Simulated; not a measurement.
# Sb2Na6, r2SCAN: a self-consistent calculation at fixed positions

Program: an electronic-structure code (development build), plane waves with its own PAW datasets. The cell is a known structure type with other elements put in, at an estimated volume, with no exact symmetry. It was generated, and needn't be a real material. It carries a charge of +1 e.

## Input

Lengths are in Å, energies in eV and positions fractional. Keys for the starting density, mixing and convergence are left out.

```yaml
crystal:
  lattice:
    - [5.27127639, -0.0795547, 0.02562749]
    - [-2.70453413, 4.70594348, 0.02478701]
    - [0.04544504, 0.07699306, 9.40395571]
  atoms:
    - { symbol: Sb, position: [0.349247, 0.703856, 0.24292], spin: 0.125 }
    - { symbol: Sb, position: [0.665962, 0.324125, 0.758293], spin: 0.125 }
    - { symbol: Na, position: [0.996205, 0.007865, 0.238689], spin: 0.125 }
    - { symbol: Na, position: [0.963837, 0.986418, 0.755244], spin: 0.125 }
    - { symbol: Na, position: [0.329806, 0.665511, 0.578471], spin: 0.125 }
    - { symbol: Na, position: [0.679111, 0.406886, 0.063789], spin: 0.125 }
    - { symbol: Na, position: [0.330036, 0.649591, 0.882383], spin: 0.125 }
    - { symbol: Na, position: [0.676187, 0.33773, 0.414584], spin: 0.125 }
kpoints:
  mp_grid: { grid: [4, 4, 2], shift: [0.5, 0.5, 0.5] }
magnetization:
  spin_polarized: true
scf:
  occupations: { method: fermi_dirac, width: 0.0575 }
hamiltonian:
  pseudopotentials: { kind: paw }
  xc: r2scan
basis:
  ecutwfc: 500
total_charge: 1.0
```

## Result

- Free energy: -21937.6815 eV per cell, -2742.2102 eV per atom (its zero depends on the PAW datasets)
- Energy extrapolated to zero smearing: -21937.6545 eV per cell
- Valence electrons: 83
- k-points at the start of the run: 16
- Spin: collinear
- Total spin moment of the cell: about 0.9 μB

Electrons near each atom are the smooth valence density's integral over a sphere (radii in Å: Sb 1.40, Na 1.40). The spheres may overlap, only waves up to 11 Å⁻¹ are summed, and the values aren't ionic charges. The spin moments are the program's own, from other spheres that don't overlap.

| Atom | Electrons | Spin moment, μB |
|---|---|---|
| Sb 1 | 13.05 | 0.24 |
| Sb 2 | 13.10 | 0.14 |
| Na 3 | 8.27 | 0.01 |
| Na 4 | 8.27 | 0.01 |
| Na 5 | 8.21 | 0.00 |
| Na 6 | 8.24 | 0.01 |
| Na 7 | 8.23 | 0.00 |
| Na 8 | 8.19 | 0.01 |

Long-wave Fourier components of the smooth valence density, as the integral over the cell of the density times exp(-iG·r), in electrons:

| h k l | d, Å | Re | Im |
|---|---|---|---|
| 0 0 1 | 9.403 | 1.58 | 2.13 |
| 0 0 2 | 4.701 | -25.2 | 2.09 |
| 0 1 0 | 4.664 | -12.3 | 3.05 |
| 1 -1 0 | 4.648 | -10.9 | 0.49 |
| 1 0 0 | 4.530 | -11.8 | 2.87 |
| 0 1 1 | 4.206 | 6.05 | -1.79 |
| 1 -1 1 | 4.168 | 7.74 | -2.83 |
| 1 -1 -1 | 4.166 | -0.56 | -1.17 |
| 0 1 -1 | 4.151 | -9.83 | 2.56 |
| 1 0 1 | 4.108 | -6.15 | 1.11 |
| 1 0 -1 | 4.055 | 7.22 | 1.98 |
| 0 1 2 | 3.339 | -11.3 | -3.45 |
| 1 -1 2 | 3.306 | -6.82 | -7.77 |
| 1 -1 -2 | 3.304 | -7.80 | -1.70 |

This state isn't known to be the ground state.
